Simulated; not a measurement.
# Hg3Ge2S8K2, LDA: a self-consistent calculation at fixed positions

Program: an electronic-structure code (development build), plane waves with its own PAW datasets. The cell is strained, with displaced atoms. It was generated, and needn't be a real material.

## Input

Lengths are in Å, energies in eV and positions fractional. Keys for the starting density, mixing and convergence are left out.

```yaml
crystal:
  lattice:
    - [4.816624, 4.237583, 0.034311]
    - [4.827197, -4.249718, 0.0519]
    - [0.698695, 0.019276, -9.689801]
  atoms:
    - { symbol: Hg, position: [0.639398, 0.367894, 0.488239] }
    - { symbol: Hg, position: [0.161601, 0.823572, 0.490175] }
    - { symbol: Hg, position: [0.501068, 0.503873, 0.993796] }
    - { symbol: Ge, position: [0.104449, 0.419835, 0.267413] }
    - { symbol: Ge, position: [0.548207, 0.853249, 0.744681] }
    - { symbol: S, position: [0.217792, 0.28837, 0.459046] }
    - { symbol: S, position: [0.718038, 0.826479, 0.539477] }
    - { symbol: S, position: [0.247747, 0.265524, 0.044788] }
    - { symbol: S, position: [0.700203, 0.711214, 0.926806] }
    - { symbol: S, position: [0.757787, 0.369505, 0.254416] }
    - { symbol: S, position: [0.618026, 0.249822, 0.75431] }
    - { symbol: S, position: [0.149528, 0.77804, 0.210453] }
    - { symbol: S, position: [0.242703, 0.827494, 0.759065] }
    - { symbol: K, position: [0.638009, 0.895661, 0.20137] }
    - { symbol: K, position: [0.025641, 0.361014, 0.771341] }
kpoints:
  mp_grid: { grid: [3, 3, 2], shift: [0.5, 0.0, 0.0] }
magnetization:
  spin_polarized: false
scf:
  occupations: { method: fermi_dirac }
  lower_state_search: "off"
hamiltonian:
  pseudopotentials: { kind: paw }
  xc: lda
basis:
  ecutwfc: 420
```

## Result

- Free energy: -58951.9441 eV per cell, -3930.1296 eV per atom (its zero depends on the PAW datasets)
- Energy extrapolated to zero smearing: -58951.9402 eV per cell
- Valence electrons: 154
- k-points at the start of the run: 10
- Spin: not polarised

Electrons near each atom are the smooth valence density's integral over a sphere (radii in Å: Hg 1.40, Ge 1.40, S 1.32, K 1.40). The spheres may overlap, only waves up to 11 Å⁻¹ are summed, and the values aren't ionic charges.

| Atom | Electrons |
|---|---|
| Hg 1 | 18.53 |
| Hg 2 | 18.39 |
| Hg 3 | 18.99 |
| Ge 4 | 13.10 |
| Ge 5 | 13.52 |
| S 6 | 5.29 |
| S 7 | 5.21 |
| S 8 | 5.22 |
| S 9 | 5.87 |
| S 10 | 5.32 |
| S 11 | 5.15 |
| S 12 | 5.10 |
| S 13 | 5.45 |
| K 14 | 7.83 |
| K 15 | 7.86 |

Long-wave Fourier components of the smooth valence density, as its integral over the cell times exp(-iG·r), in electrons:

| h k l | d, Å | Re | Im |
|---|---|---|---|
| 0 0 1 | 9.696 | -16.0 | -0.38 |
| 0 1 0 | 6.375 | -24.8 | 6.02 |
| 1 0 0 | 6.357 | -20.9 | -1.54 |
| 1 0 1 | 5.429 | -24.4 | -15.5 |
| 0 1 1 | 5.423 | -22.7 | 12.5 |
| 0 1 -1 | 5.234 | -3.52 | -12.5 |
| 1 0 -1 | 5.210 | -9.08 | 18.9 |
| 0 0 2 | 4.848 | 10.4 | 5.43 |
| 1 1 0 | 4.812 | 13.2 | -8.18 |
| 1 1 1 | 4.423 | -2.64 | -2.38 |
| 1 -1 0 | 4.244 | -3.96 | -0.88 |
| 1 1 -1 | 4.206 | -26.6 | -4.90 |
| 1 0 2 | 3.941 | -15.4 | 1.84 |
| 0 1 2 | 3.933 | -10.2 | -10.7 |

This state isn't known to be the ground state.
